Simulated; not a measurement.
# Ta2I4O2Ti, a composed functional: a self-consistent calculation at fixed positions

Program: an electronic-structure code (development build), plane waves with its own PAW datasets. The cell is a crystal's, with a point defect. It was generated, and needn't be a real material.

## Input

Lengths are in Å, energies in eV and positions fractional. Keys for the starting density, mixing and convergence are left out.

```yaml
crystal:
  lattice:
    - [0.052162, 3.981162, 0.033849]
    - [7.757739, -1.887243, 0.010056]
    - [1.98388, -0.036425, -7.307242]
  atoms:
    - { symbol: Ta, position: [0.964484, 0.986151, 0.697572] }
    - { symbol: Ta, position: [0.033205, 7.9e-05, 0.297848] }
    - { symbol: I, position: [0.131882, 0.244662, 0.940536] }
    - { symbol: I, position: [0.830571, 0.743059, 0.072869] }
    - { symbol: I, position: [0.171912, 0.300121, 0.442979] }
    - { symbol: I, position: [0.869179, 0.678095, 0.569135] }
    - { symbol: O, position: [0.505216, 0.012618, 0.720517] }
    - { symbol: O, position: [0.52979, 0.020716, 0.275632] }
    - { symbol: Ti, position: [0.324377, 0.678369, 0.783862] }
kpoints:
  mp_grid: { grid: [5, 3, 3], shift: [0.0, 0.0, 0.5] }
magnetization:
  spin_polarized: false
scf:
  occupations: { method: fermi_dirac }
  lower_state_search: "off"
hamiltonian:
  pseudopotentials: { kind: paw }
  xc: { exchange: rpbe, correlation: lda }
basis:
  ecutwfc: 420
```

## Result

- Free energy: -54074.0749 eV per cell, -6008.2305 eV per atom (its zero depends on the PAW datasets)
- Energy extrapolated to zero smearing: -54073.9518 eV per cell
- Valence electrons: 118
- k-points at the start of the run: 23
- Spin: not polarised

Electrons near each atom are the smooth valence density's integral over a sphere (radii in Å: Ta 1.40, I 1.40, O 0.95, Ti 1.40). The spheres may overlap, only waves up to 11 Å⁻¹ are summed, and the values aren't ionic charges.

| Atom | Electrons |
|---|---|
| Ta 1 | 11.43 |
| Ta 2 | 11.32 |
| I 3 | 15.20 |
| I 4 | 15.21 |
| I 5 | 15.24 |
| I 6 | 15.39 |
| O 7 | 5.76 |
| O 8 | 5.74 |
| Ti 9 | 10.99 |

Long-wave Fourier components of the smooth valence density, as its integral over the cell times exp(-iG·r), in electrons:

| h k l | d, Å | Re | Im |
|---|---|---|---|
| 0 1 0 | 7.516 | 17.9 | 8.60 |
| 0 0 1 | 7.313 | -6.94 | 10.3 |
| 0 1 1 | 6.088 | -8.51 | -2.68 |
| 0 1 -1 | 4.672 | 8.68 | 6.89 |
| 1 0 0 | 3.876 | 30.4 | -6.59 |
| 1 -1 0 | 3.819 | 33.0 | 5.24 |
| 0 2 1 | 3.762 | -3.04 | -5.53 |
| 0 2 0 | 3.758 | -20.5 | -11.5 |
| 0 1 2 | 3.685 | 5.63 | -9.61 |
| 0 0 2 | 3.657 | 2.55 | 0.23 |
| 1 -1 -1 | 3.505 | 7.82 | 11.9 |
| 1 0 1 | 3.498 | 1.46 | -0.71 |
| 1 0 -1 | 3.356 | -8.70 | 3.12 |
| 1 -1 1 | 3.277 | -4.46 | -1.95 |

This state isn't known to be the ground state.
